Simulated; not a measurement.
# GdS2Rb, r2SCAN0: a self-consistent calculation at fixed positions

Program: an electronic-structure code (development build), plane waves with its own PAW datasets. The cell is a known structure type with other elements put in, at an estimated volume. It was generated, and needn't be a real material.

## Input

Lengths are in Å, energies in eV and positions fractional. Keys for the starting density, mixing and convergence are left out.

```yaml
crystal:
  lattice:
    - [4.256799, 0.0, 0.0]
    - [-2.1284, 3.686503, 0.0]
    - [-2.1284, 1.228834, 7.697062]
  atoms:
    - { symbol: Gd, position: [0.5, 0.5, 0.5], spin: 7.0 }
    - { symbol: S, position: [0.2329, 0.7671, 0.6987], spin: 0.0 }
    - { symbol: S, position: [0.7671, 0.2329, 0.3013], spin: 0.0 }
    - { symbol: Rb, position: [0.0, 0.0, 0.0], spin: 0.0 }
kpoints:
  mp_grid: { grid: [3, 3, 1], shift: [0, 0, 0] }
magnetization:
  spin_polarized: true
scf:
  occupations: { method: gaussian, width: 0.0173 }
hamiltonian:
  pseudopotentials: { kind: paw }
  xc: r2scan0
basis:
  ecutwfc: 500
```

## Result

The hybrid ran on the mesh above. Its free energy and density were then corrected to a 5×5×3 mesh, by adding the change that an r2SCAN run showed between the two meshes.

- Free energy: -14441.7117 eV per cell, -3610.4279 eV per atom (its zero depends on the PAW datasets)
- Valence electrons: 39
- k-points at the start of the run: 4
- Spin: collinear
- Total spin moment of the cell: about 7.0 μB

Electrons near each atom are the smooth valence density's integral over a sphere (radii in Å: Gd 1.40, S 1.32, Rb 1.40). The spheres may overlap, only waves up to 11 Å⁻¹ are summed, and the values aren't ionic charges. The spin moments are the program's own, from other spheres that don't overlap.

| Atom | Electrons | Spin moment, μB |
|---|---|---|
| Gd 1 | 15.44 | 7.03 |
| S 2 | 5.36 | -0.04 |
| S 3 | 5.36 | -0.04 |
| Rb 4 | 7.47 | 0.00 |

Long-wave Fourier components of the smooth valence density, as its integral over the cell times exp(-iG·r), in electrons:

| h k l | d, Å | Re | Im |
|---|---|---|---|
| 0 0 1 | 7.697 | -11.8 | 0.00 |
| 0 0 2 | 3.849 | 11.6 | 0.00 |
| 1 -1 -1 | 3.640 | -5.91 | 0.00 |
| 0 1 0 | 3.640 | -5.91 | 0.00 |
| 1 0 0 | 3.640 | -5.91 | 0.00 |
| 1 0 -1 | 3.512 | 9.89 | 0.00 |
| 1 -1 0 | 3.512 | 9.89 | 0.00 |
| 0 1 1 | 3.512 | 9.89 | 0.00 |
| 1 -1 -2 | 3.107 | 20.2 | 0.00 |
| 0 1 -1 | 3.107 | 20.2 | 0.00 |
| 1 0 1 | 3.107 | 20.2 | 0.00 |
| 0 1 2 | 2.881 | -3.47 | 0.00 |
| 1 0 -2 | 2.881 | -3.47 | 0.00 |
| 1 -1 1 | 2.881 | -3.48 | 0.00 |

This state isn't known to be the ground state.
